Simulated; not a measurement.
# SrB2O8Zr, r2SCAN: a self-consistent calculation at fixed positions

Program: an electronic-structure code (development build), plane waves with its own PAW datasets. The cell is a known structure type with other elements put in, then strained and with its atoms displaced. It was generated, and needn't be a real material.

## Input

Lengths are in Å, energies in eV and positions fractional. Keys for the starting density, mixing and convergence are left out.

```yaml
crystal:
  lattice:
    - [4.726203, 0.124356, -0.018751]
    - [-2.255406, 4.25196, -0.011542]
    - [-0.028108, -0.036205, 7.280148]
  atoms:
    - { symbol: Sr, position: [0.046374, 0.004174, 0.994201] }
    - { symbol: B, position: [0.36814, 0.664873, 0.687127] }
    - { symbol: B, position: [0.623239, 0.320392, 0.277858] }
    - { symbol: O, position: [0.302495, 0.64904, 0.929741] }
    - { symbol: O, position: [0.638877, 0.354624, 0.066285] }
    - { symbol: Zr, position: [0.005558, 0.011572, 0.497208] }
    - { symbol: O, position: [0.120755, 0.315266, 0.680227] }
    - { symbol: O, position: [0.676036, 0.847737, 0.673314] }
    - { symbol: O, position: [0.175494, 0.837606, 0.661589] }
    - { symbol: O, position: [0.347462, 0.147312, 0.319982] }
    - { symbol: O, position: [0.855488, 0.667074, 0.335536] }
    - { symbol: O, position: [0.808636, 0.181861, 0.336394] }
kpoints:
  mp_grid: { grid: [4, 4, 3], shift: [0.5, 0.0, 0.5] }
magnetization:
  spin_polarized: false
scf:
  occupations: { method: fermi_dirac, width: 0.0829 }
  lower_state_search: "off"
hamiltonian:
  pseudopotentials: { kind: paw }
  xc: r2scan
basis:
  ecutwfc: 500
```

## Result

- Free energy: -12610.9378 eV per cell, -1050.9115 eV per atom (its zero depends on the PAW datasets)
- Energy extrapolated to zero smearing: -12610.8116 eV per cell
- Valence electrons: 76
- k-points at the start of the run: 24
- Spin: not polarised

Electrons near each atom are the smooth valence density's integral over a sphere (radii in Å: Sr 1.40, B 1.15, O 0.95, Zr 1.40). The spheres may overlap, only waves up to 11 Å⁻¹ are summed, and the values aren't ionic charges.

| Atom | Electrons |
|---|---|
| Sr 1 | 7.96 |
| B 2 | 4.62 |
| B 3 | 5.88 |
| O 4 | 5.41 |
| O 5 | 5.55 |
| Zr 6 | 11.94 |
| O 7 | 5.81 |
| O 8 | 6.01 |
| O 9 | 5.88 |
| O 10 | 6.09 |
| O 11 | 5.76 |
| O 12 | 5.90 |

Long-wave Fourier components of the smooth valence density, as its integral over the cell times exp(-iG·r), in electrons:

| h k l | d, Å | Re | Im |
|---|---|---|---|
| 0 0 1 | 7.280 | -9.32 | 0.22 |
| 0 1 0 | 4.310 | 13.0 | -1.28 |
| 1 0 0 | 4.233 | 12.5 | -1.92 |
| 1 -1 0 | 4.054 | 10.1 | -3.24 |
| 0 1 -1 | 3.724 | 3.23 | -0.86 |
| 0 1 1 | 3.693 | -22.2 | 0.33 |
| 1 0 -1 | 3.678 | -20.6 | -5.30 |
| 1 0 1 | 3.642 | 3.58 | -0.44 |
| 0 0 2 | 3.640 | 0.57 | 0.51 |
| 1 -1 -1 | 3.545 | 10.7 | -2.77 |
| 1 -1 1 | 3.539 | -20.9 | -1.26 |
| 0 1 -2 | 2.794 | 2.34 | 1.12 |
| 1 0 -2 | 2.776 | 7.37 | -2.57 |
| 0 1 2 | 2.768 | 6.06 | 0.48 |

This state isn't known to be the ground state.
